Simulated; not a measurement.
# K2LuH6, PBE: a self-consistent calculation at fixed positions

Program: an electronic-structure code (development build), plane waves with its own PAW datasets. The cell is a crystal's, with a point defect. It was generated, and needn't be a real material.

## Input

Lengths are in Å, energies in eV and positions fractional. Keys for the starting density, mixing and convergence are left out.

```yaml
crystal:
  lattice:
    - [3.049935, 5.307017, 0.007826]
    - [-3.041357, 5.302064, 0.014852]
    - [-0.00402, 0.007491, 3.493756]
  atoms:
    - { symbol: K, position: [0.315174, 0.314253, 0.516547] }
    - { symbol: K, position: [0.679673, 0.633151, 0.43274] }
    - { symbol: Lu, position: [0.034454, 0.977731, 0.982616] }
    - { symbol: H, position: [0.258937, 0.734263, 0.503246] }
    - { symbol: H, position: [0.794582, 0.984382, 0.485225] }
    - { symbol: H, position: [0.023489, 0.22443, 0.518009] }
    - { symbol: H, position: [0.684355, 0.34521, 0.042684] }
    - { symbol: H, position: [0.316537, 0.03691, 0.010652] }
    - { symbol: H, position: [0.999084, 0.668997, 0.978299] }
kpoints:
  mp_grid: { grid: [4, 4, 5], shift: [0.0, 0.5, 0.5] }
magnetization:
  spin_polarized: false
scf:
  occupations: { method: methfessel_paxton, width: 0.0852 }
  lower_state_search: "off"
hamiltonian:
  pseudopotentials: { kind: paw }
  xc: pbe
basis:
  ecutwfc: 420
```

## Result

- Free energy: -17903.0861 eV per cell, -1989.2318 eV per atom (its zero depends on the PAW datasets)
- Energy extrapolated to zero smearing: -17903.0851 eV per cell
- Valence electrons: 49
- k-points at the start of the run: 40
- Spin: not polarised

Electrons near each atom are the smooth valence density's integral over a sphere (radii in Å: K 1.40, Lu 1.40, H 0.66). The spheres may overlap, only waves up to 11 Å⁻¹ are summed, and the values aren't ionic charges.

| Atom | Electrons |
|---|---|
| K 1 | 7.95 |
| K 2 | 7.94 |
| Lu 3 | 22.93 |
| H 4 | 0.66 |
| H 5 | 0.62 |
| H 6 | 0.64 |
| H 7 | 0.62 |
| H 8 | 0.68 |
| H 9 | 0.65 |

Long-wave Fourier components of the smooth valence density, as its integral over the cell times exp(-iG·r), in electrons:

| h k l | d, Å | Re | Im |
|---|---|---|---|
| 1 1 0 | 5.304 | 14.9 | -3.13 |
| 1 0 0 | 5.286 | 16.5 | -4.93 |
| 0 1 0 | 5.279 | 14.7 | 1.68 |
| 0 0 1 | 3.494 | 7.49 | 0.15 |
| 2 1 0 | 3.061 | 24.9 | -2.02 |
| 1 2 0 | 3.056 | 24.6 | 4.12 |
| 1 -1 0 | 3.046 | 25.1 | -8.25 |
| 1 1 1 | 2.924 | 18.7 | 1.26 |
| 0 1 1 | 2.919 | 22.3 | 6.20 |
| 1 0 1 | 2.915 | 22.5 | -0.31 |
| 1 0 -1 | 2.914 | 16.6 | -5.76 |
| 1 1 -1 | 2.912 | 22.8 | -2.87 |
| 0 1 -1 | 2.908 | 19.2 | 0.35 |
| 2 2 0 | 2.652 | 11.7 | -3.60 |

This state isn't known to be the ground state.
